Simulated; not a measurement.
# Ca8In4, r2SCAN: a self-consistent calculation at fixed positions

Program: an electronic-structure code (development build), plane waves with its own PAW datasets. The cell matches entry 7222694 of the Crystallography Open Database, at 0.980 times its volume per atom.

## Input

Lengths are in Å, energies in eV and positions fractional. Keys for the starting density, mixing and convergence are left out.

```yaml
crystal:
  lattice:
    - [7.22647426, 0.0, 0.0]
    - [0.0, 5.33547233, 0.0]
    - [0.0, 0.0, 9.92336466]
  atoms:
    - { symbol: Ca, position: [0.03433, 0.25, 0.70169] }
    - { symbol: Ca, position: [0.46567, 0.75, 0.20169] }
    - { symbol: Ca, position: [0.53433, 0.25, 0.79831] }
    - { symbol: Ca, position: [0.96567, 0.75, 0.29831] }
    - { symbol: In, position: [0.22444, 0.25, 0.38657] }
    - { symbol: In, position: [0.27556, 0.75, 0.88657] }
    - { symbol: In, position: [0.72444, 0.25, 0.11343] }
    - { symbol: In, position: [0.77556, 0.75, 0.61343] }
    - { symbol: Ca, position: [0.1739, 0.25, 0.06482] }
    - { symbol: Ca, position: [0.3261, 0.75, 0.56482] }
    - { symbol: Ca, position: [0.6739, 0.25, 0.43518] }
    - { symbol: Ca, position: [0.8261, 0.75, 0.93518] }
kpoints:
  mp_grid: { grid: [3, 4, 2], shift: [0.5, 0.5, 0.0] }
magnetization:
  spin_polarized: false
scf:
  occupations: { method: fermi_dirac }
  lower_state_search: "off"
hamiltonian:
  pseudopotentials: { kind: paw }
  xc: r2scan
basis:
  ecutwfc: 500
```

## Result

- Free energy: -37026.4340 eV per cell, -3085.5362 eV per atom (its zero depends on the PAW datasets)
- Energy extrapolated to zero smearing: -37026.2936 eV per cell
- Valence electrons: 132
- k-points at the start of the run: 8
- Spin: not polarised

Electrons near each atom are the smooth valence density's integral over a sphere (radii in Å: Ca 1.40, In 1.40). The spheres may overlap, only waves up to 11 Å⁻¹ are summed, and the values aren't ionic charges.

| Atom | Electrons |
|---|---|
| Ca 1 | 8.35 |
| Ca 2 | 8.35 |
| Ca 3 | 8.35 |
| Ca 4 | 8.35 |
| In 5 | 11.50 |
| In 6 | 11.50 |
| In 7 | 11.50 |
| In 8 | 11.50 |
| Ca 9 | 8.39 |
| Ca 10 | 8.39 |
| Ca 11 | 8.39 |
| Ca 12 | 8.39 |

Long-wave Fourier components of the smooth valence density, as its integral over the cell times exp(-iG·r), in electrons:

| h k l | d, Å | Re | Im |
|---|---|---|---|
| 1 0 1 | 5.842 | -1.12 | 0.00 |
| 1 0 -1 | 5.842 | -1.12 | 0.00 |
| 0 0 2 | 4.962 | 1.96 | 0.00 |
| 0 1 1 | 4.699 | -10.2 | 0.00 |
| 0 1 -1 | 4.699 | 10.2 | 0.00 |
| 1 0 2 | 4.090 | 16.2 | 0.00 |
| 1 0 -2 | 4.090 | -16.2 | 0.00 |
| 1 1 1 | 3.940 | 7.58 | 0.00 |
| 1 1 -1 | 3.940 | 7.58 | 0.00 |
| 1 -1 1 | 3.940 | -7.58 | 0.00 |
| 1 -1 -1 | 3.940 | -7.58 | 0.00 |
| 2 0 0 | 3.613 | -25.2 | 0.00 |
| 2 0 1 | 3.395 | -5.14 | 0.00 |
| 2 0 -1 | 3.395 | 5.14 | 0.00 |

This state isn't known to be the ground state.
